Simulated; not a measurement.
# Na2O4H2, PBEsol with spin-orbit coupling: a self-consistent calculation at fixed positions

Program: an electronic-structure code (development build), plane waves with its own PAW datasets. The cell is a crystal's, with a point defect. It was generated, and needn't be a real material.

## Input

Lengths are in Å, energies in eV and positions fractional. Keys for the starting density, mixing and convergence are left out.

```yaml
crystal:
  lattice:
    - [3.467869, 0.098002, -0.007774]
    - [1.590878, -5.028002, -0.006841]
    - [0.011345, -0.002953, -5.08335]
  atoms:
    - { symbol: Na, position: [0.336761, 0.369134, 0.756307] }
    - { symbol: O, position: [0.707591, 0.611949, 0.293273] }
    - { symbol: H, position: [0.99635, 0.054508, 0.736624] }
    - { symbol: H, position: [0.02172, 0.954491, 0.240272] }
    - { symbol: O, position: [0.175614, 0.787417, 0.960119] }
    - { symbol: Na, position: [0.886681, 0.228089, 0.480684] }
    - { symbol: O, position: [0.906459, 0.249718, 0.996233] }
    - { symbol: O, position: [0.131907, 0.775879, 0.510405] }
kpoints:
  mp_grid: { grid: [5, 4, 4], shift: [0.5, 0.5, 0.0] }
magnetization:
  noncollinear: true
  spin_orbit: true
scf:
  occupations: { method: fermi_dirac, width: 0.0403 }
hamiltonian:
  pseudopotentials: { kind: paw_fr }
  xc: pbesol
basis:
  ecutwfc: 420
```

## Result

- Free energy: -5211.0283 eV per cell, -651.3785 eV per atom (its zero depends on the PAW datasets)
- Energy extrapolated to zero smearing: -5211.0182 eV per cell
- Valence electrons: 44
- k-points at the start of the run: 40
- Spin: spinor wavefunctions, with every site's spin moment under 0.01 μB

Electrons near each atom are the smooth valence density's integral over a sphere (radii in Å: Na 1.40, O 0.95, H 0.66). The spheres may overlap, only waves up to 11 Å⁻¹ are summed, and the values aren't ionic charges.

| Atom | Electrons |
|---|---|
| Na 1 | 8.54 |
| O 2 | 5.18 |
| H 3 | 0.50 |
| H 4 | 0.42 |
| O 5 | 5.21 |
| Na 6 | 8.73 |
| O 7 | 5.37 |
| O 8 | 5.26 |

Long-wave Fourier components of the smooth valence density, as the integral over the cell of the density times exp(-iG·r), in electrons:

| h k l | d, Å | Re | Im |
|---|---|---|---|
| 0 0 1 | 5.083 | -3.33 | 3.50 |
| 0 1 0 | 5.071 | -4.78 | -4.71 |
| 0 1 1 | 3.592 | 6.50 | -0.33 |
| 0 1 -1 | 3.588 | -6.17 | 1.83 |
| 1 0 0 | 3.336 | 10.7 | -1.83 |
| 1 1 0 | 3.223 | 13.1 | -2.53 |
| 1 0 1 | 2.794 | 8.49 | -5.81 |
| 1 0 -1 | 2.784 | -13.1 | -1.59 |
| 1 1 1 | 2.728 | -12.1 | 1.39 |
| 1 1 -1 | 2.716 | 8.32 | 0.22 |
| 0 0 2 | 2.542 | 6.71 | 5.33 |
| 0 2 0 | 2.535 | -15.9 | 3.72 |
| 1 -1 0 | 2.490 | -0.70 | 2.17 |
| 1 2 0 | 2.354 | 1.46 | -1.72 |

A later search on this cell and these settings reached a state 54 meV per atom lower, so the state above isn't the ground state.
